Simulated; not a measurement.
# Os2As4AuTe2, a composed functional: a self-consistent calculation at fixed positions

Program: an electronic-structure code (development build), plane waves with its own PAW datasets. The cell is a stack of two films. It was generated, and needn't be a real material.

## Input

Lengths are in Å, energies in eV and positions fractional. Keys for the starting density, mixing and convergence are left out.

```yaml
crystal:
  lattice:
    - [3.718142, -0.007555, -0.015101]
    - [0.010215, -5.767053, 0.016216]
    - [-0.038965, -0.026854, 9.511687]
  atoms:
    - { symbol: Os, position: [0.897492, 0.797408, 0.398915] }
    - { symbol: Os, position: [0.405077, 0.283143, 0.141299] }
    - { symbol: As, position: [0.891971, 0.157569, 0.499385] }
    - { symbol: As, position: [0.880403, 0.418968, 0.304398] }
    - { symbol: As, position: [0.381778, 0.940864, 0.21564] }
    - { symbol: As, position: [0.386371, 0.671662, 0.04408] }
    - { symbol: Au, position: [0.242664, 0.087635, 0.918133] }
    - { symbol: Te, position: [0.780214, 0.791211, 0.775614] }
    - { symbol: Te, position: [0.2641, 0.373571, 0.641463] }
kpoints:
  mp_grid: { grid: [5, 3, 2], shift: [0.5, 0.0, 0.0] }
magnetization:
  spin_polarized: false
scf:
  occupations: { method: fermi_dirac }
  lower_state_search: "off"
hamiltonian:
  pseudopotentials: { kind: paw }
  xc: { exchange: { rpbe: 0.51, slater: 0.49 }, correlation: pbe }
basis:
  ecutwfc: 420
```

## Result

- Free energy: -68363.5902 eV per cell, -7595.9545 eV per atom (its zero depends on the PAW datasets)
- Energy extrapolated to zero smearing: -68363.4967 eV per cell
- Valence electrons: 143
- k-points at the start of the run: 16
- Spin: not polarised

Electrons near each atom are the smooth valence density's integral over a sphere (radii in Å: Os 1.40, As 1.40, Au 1.40, Te 1.40). The spheres may overlap, only waves up to 11 Å⁻¹ are summed, and the values aren't ionic charges.

| Atom | Electrons |
|---|---|
| Os 1 | 14.81 |
| Os 2 | 15.27 |
| As 3 | 14.54 |
| As 4 | 14.37 |
| As 5 | 14.76 |
| As 6 | 14.13 |
| Au 7 | 17.88 |
| Te 8 | 13.94 |
| Te 9 | 14.14 |

Long-wave Fourier components of the smooth valence density, as its integral over the cell times exp(-iG·r), in electrons:

| h k l | d, Å | Re | Im |
|---|---|---|---|
| 0 0 1 | 9.511 | 3.77 | -16.7 |
| 0 1 0 | 5.767 | 11.0 | -6.59 |
| 0 1 1 | 4.944 | 4.76 | 10.2 |
| 0 1 -1 | 4.919 | 8.44 | 3.87 |
| 0 0 2 | 4.756 | -3.32 | 0.92 |
| 1 0 0 | 3.718 | 1.62 | -13.6 |
| 0 1 2 | 3.679 | -8.60 | 8.42 |
| 0 1 -2 | 3.659 | 20.6 | -22.9 |
| 1 0 -1 | 3.473 | -32.9 | -35.4 |
| 1 0 1 | 3.453 | -29.9 | -23.7 |
| 0 0 3 | 3.170 | -1.62 | 0.63 |
| 1 1 0 | 3.130 | -15.9 | -7.16 |
| 1 -1 0 | 3.119 | 15.5 | -1.29 |
| 1 1 -1 | 2.977 | 8.88 | -6.69 |

This state isn't known to be the ground state.
